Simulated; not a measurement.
# GaHGeCa, r2SCAN: a self-consistent calculation at fixed positions

Program: an electronic-structure code (development build), plane waves with its own PAW datasets. The cell is a slab in vacuum. It was generated, and needn't be a real material.

## Input

Lengths are in Å, energies in eV and positions fractional. Keys for the starting density, mixing and convergence are left out.

```yaml
crystal:
  lattice:
    - [4.154248, 0.0, 0.0]
    - [2.076396, -3.608174, 0.0]
    - [0.0, 0.0, 19.80530782]
  atoms:
    - { symbol: Ga, position: [0.686753, 0.687254, 0.46816492] }
    - { symbol: H, position: [0.678909, 0.650374, 0.56287017] }
    - { symbol: Ge, position: [0.269417, 0.376938, 0.42917788] }
    - { symbol: Ca, position: [0.99945, 0.946032, 0.57082212] }
kpoints:
  mp_grid: { grid: [5, 5, 1], shift: [0.0, 0.5, 0.0] }
magnetization:
  spin_polarized: false
scf:
  occupations: { method: fermi_dirac, width: 0.0423 }
  lower_state_search: "off"
hamiltonian:
  pseudopotentials: { kind: paw }
  xc: r2scan
efield:
  axis: 3
  dipole_correction: true
basis:
  ecutwfc: 500
```

## Result

- Free energy: -9930.2638 eV per cell, -2482.5659 eV per atom (its zero depends on the PAW datasets)
- Energy extrapolated to zero smearing: -9930.2606 eV per cell
- Valence electrons: 38
- k-points at the start of the run: 13
- Spin: not polarised

Electrons near each atom are the smooth valence density's integral over a sphere (radii in Å: Ga 1.40, H 0.66, Ge 1.40, Ca 1.40). The spheres may overlap, only waves up to 11 Å⁻¹ are summed, and the values aren't ionic charges.

| Atom | Electrons |
|---|---|
| Ga 1 | 12.21 |
| H 2 | 0.66 |
| Ge 3 | 12.89 |
| Ca 4 | 8.37 |

Long-wave Fourier components of the smooth valence density, as the integral over the cell of the density times exp(-iG·r), in electrons:

| h k l | d, Å | Re | Im |
|---|---|---|---|
| 0 0 1 | 19.805 | -34.9 | -3.98 |
| 0 0 2 | 9.903 | 26.5 | 7.50 |
| 0 0 3 | 6.602 | -15.3 | -10.0 |
| 0 0 4 | 4.951 | 3.91 | 11.2 |
| 0 0 5 | 3.961 | 5.42 | -11.2 |
| 0 1 0 | 3.608 | -5.94 | 4.54 |
| 1 0 0 | 3.601 | 0.83 | -0.63 |
| 1 1 0 | 3.600 | -7.89 | 2.80 |
| 0 1 1 | 3.550 | 3.05 | 1.54 |
| 0 1 -1 | 3.550 | 8.22 | -11.1 |
| 1 0 1 | 3.542 | -3.48 | 3.69 |
| 1 0 -1 | 3.542 | 2.60 | -3.98 |
| 1 1 1 | 3.542 | 9.27 | 4.52 |
| 1 1 -1 | 3.542 | 5.97 | -8.44 |

This state isn't known to be the ground state.
